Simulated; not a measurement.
# Cs3H5Cl2Ca2, r2SCAN: a self-consistent calculation at fixed positions

Program: an electronic-structure code (development build), plane waves with its own PAW datasets. The cell is a stack of two films. It was generated, and needn't be a real material.

## Input

Lengths are in Å, energies in eV and positions fractional. Keys for the starting density, mixing and convergence are left out.

```yaml
crystal:
  lattice:
    - [4.302584, 0.01553, -0.014047]
    - [-1.146816, 3.862425, -0.037779]
    - [-0.064482, -0.205698, 19.770301]
  atoms:
    - { symbol: Cs, position: [0.231657, 0.188623, 0.155985] }
    - { symbol: Cs, position: [0.868668, 0.520259, 0.370551] }
    - { symbol: Cs, position: [0.57248, 0.882748, 0.570326] }
    - { symbol: H, position: [0.881429, 0.499111, 0.053526] }
    - { symbol: H, position: [0.512975, 0.756647, 0.266828] }
    - { symbol: H, position: [0.171164, 0.188548, 0.4557] }
    - { symbol: Cl, position: [0.836345, 0.476044, 0.89362] }
    - { symbol: Cl, position: [0.322713, 0.011284, 0.804891] }
    - { symbol: H, position: [0.327009, 0.493665, 0.675198] }
    - { symbol: H, position: [0.824855, 0.964216, 0.684216] }
    - { symbol: Ca, position: [0.829923, 0.522124, 0.751701] }
    - { symbol: Ca, position: [0.332232, 0.052192, 0.938967] }
kpoints:
  mp_grid: { grid: [4, 5, 1], shift: [0.0, 0.0, 0.5] }
magnetization:
  spin_polarized: false
scf:
  occupations: { method: fermi_dirac, width: 0.0247 }
  lower_state_search: "off"
hamiltonian:
  pseudopotentials: { kind: paw }
  xc: r2scan
basis:
  ecutwfc: 500
```

## Result

- Free energy: -22955.4423 eV per cell, -1912.9535 eV per atom (its zero depends on the PAW datasets)
- Energy extrapolated to zero smearing: -22955.4391 eV per cell
- Valence electrons: 66
- k-points at the start of the run: 11
- Spin: not polarised

Electrons near each atom are the smooth valence density's integral over a sphere (radii in Å: Cs 1.40, H 0.66, Cl 1.28, Ca 1.40). The spheres may overlap, only waves up to 11 Å⁻¹ are summed, and the values aren't ionic charges.

| Atom | Electrons |
|---|---|
| Cs 1 | 6.68 |
| Cs 2 | 6.69 |
| Cs 3 | 6.70 |
| H 4 | 0.56 |
| H 5 | 0.59 |
| H 6 | 0.60 |
| Cl 7 | 6.31 |
| Cl 8 | 6.31 |
| H 9 | 0.60 |
| H 10 | 0.64 |
| Ca 11 | 8.39 |
| Ca 12 | 8.38 |

Long-wave Fourier components of the smooth valence density, as its integral over the cell times exp(-iG·r), in electrons:

| h k l | d, Å | Re | Im |
|---|---|---|---|
| 0 0 1 | 19.767 | 6.81 | 14.6 |
| 0 0 2 | 9.883 | -5.34 | 10.1 |
| 0 0 3 | 6.589 | -5.58 | 1.21 |
| 0 0 4 | 4.942 | -5.50 | 3.63 |
| 1 0 0 | 4.129 | -0.04 | 0.56 |
| 1 0 -1 | 4.051 | 4.95 | -6.54 |
| 1 0 1 | 4.032 | -3.92 | -11.2 |
| 0 0 5 | 3.953 | 1.82 | 19.0 |
| 0 1 0 | 3.866 | -0.25 | -2.58 |
| 1 0 -2 | 3.826 | -1.94 | -7.54 |
| 0 1 -1 | 3.809 | 6.30 | -7.92 |
| 1 0 2 | 3.793 | -6.55 | 0.54 |
| 0 1 1 | 3.779 | 0.32 | -6.43 |
| 0 1 -2 | 3.626 | 6.47 | 3.38 |

This state isn't known to be the ground state.
